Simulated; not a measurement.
# Si4Se8, PBE: a self-consistent calculation at fixed positions

Program: an electronic-structure code (development build), plane waves with its own PAW datasets. The cell is a slab in vacuum. It was generated, and needn't be a real material.

## Input

Lengths are in Å, energies in eV and positions fractional. Keys for the starting density, mixing and convergence are left out.

```yaml
crystal:
  lattice:
    - [6.039956, 0.0, 0.0]
    - [-3.103842, -5.731576, 0.0]
    - [0.0, 0.0, 23.256632]
  atoms:
    - { symbol: Si, position: [0.248067, 0.108532, 0.046381] }
    - { symbol: Si, position: [0.894716, 0.531374, 0.272887] }
    - { symbol: Si, position: [0.625243, 0.007731, 0.045888] }
    - { symbol: Si, position: [0.383722, 0.527711, 0.273514] }
    - { symbol: Se, position: [0.060124, 0.357374, 0.023445] }
    - { symbol: Se, position: [0.817006, 0.783805, 0.247362] }
    - { symbol: Se, position: [0.771793, 0.831916, 0.073717] }
    - { symbol: Se, position: [0.510773, 0.231128, 0.29239] }
    - { symbol: Se, position: [0.477781, 0.134632, 0.114859] }
    - { symbol: Se, position: [0.14817, 0.572656, 0.348102] }
    - { symbol: Se, position: [0.123889, 0.478291, 0.191265] }
    - { symbol: Se, position: [0.791558, 0.876529, 0.414875] }
kpoints:
  mp_grid: { grid: [4, 3, 1], shift: [0.5, 0.0, 0.0] }
magnetization:
  spin_polarized: false
scf:
  occupations: { method: fermi_dirac }
  lower_state_search: "off"
hamiltonian:
  pseudopotentials: { kind: paw }
  xc: pbe
basis:
  ecutwfc: 420
```

## Result

- Free energy: -46291.5703 eV per cell, -3857.6309 eV per atom (its zero depends on the PAW datasets)
- Energy extrapolated to zero smearing: -46291.3797 eV per cell
- Valence electrons: 144
- k-points at the start of the run: 6
- Spin: not polarised

Electrons near each atom are the smooth valence density's integral over a sphere (radii in Å: Si 1.40, Se 1.40). The spheres may overlap, only waves up to 11 Å⁻¹ are summed, and the values aren't ionic charges.

| Atom | Electrons |
|---|---|
| Si 1 | 3.45 |
| Si 2 | 4.09 |
| Si 3 | 4.24 |
| Si 4 | 3.32 |
| Se 5 | 14.90 |
| Se 6 | 15.30 |
| Se 7 | 15.39 |
| Se 8 | 15.05 |
| Se 9 | 15.35 |
| Se 10 | 15.05 |
| Se 11 | 14.96 |
| Se 12 | 14.51 |

Long-wave Fourier components of the smooth valence density, as its integral over the cell times exp(-iG·r), in electrons:

| h k l | d, Å | Re | Im |
|---|---|---|---|
| 0 0 1 | 23.257 | 27.1 | -96.9 |
| 0 0 2 | 11.628 | -12.7 | -8.99 |
| 0 0 3 | 7.752 | 26.1 | -19.5 |
| 0 0 4 | 5.814 | 4.57 | -27.3 |
| 0 1 0 | 5.732 | -4.92 | 3.76 |
| 0 1 1 | 5.565 | 8.85 | -9.06 |
| 0 1 -1 | 5.565 | -2.93 | -27.9 |
| 1 -1 0 | 5.376 | 2.95 | 14.6 |
| 1 0 0 | 5.311 | 13.0 | 12.0 |
| 1 -1 1 | 5.238 | -4.26 | 7.48 |
| 1 -1 -1 | 5.238 | -3.35 | 5.85 |
| 1 0 1 | 5.178 | 8.02 | -6.92 |
| 1 0 -1 | 5.178 | -4.07 | -0.16 |
| 0 1 2 | 5.141 | 7.09 | -13.2 |

This state isn't known to be the ground state.
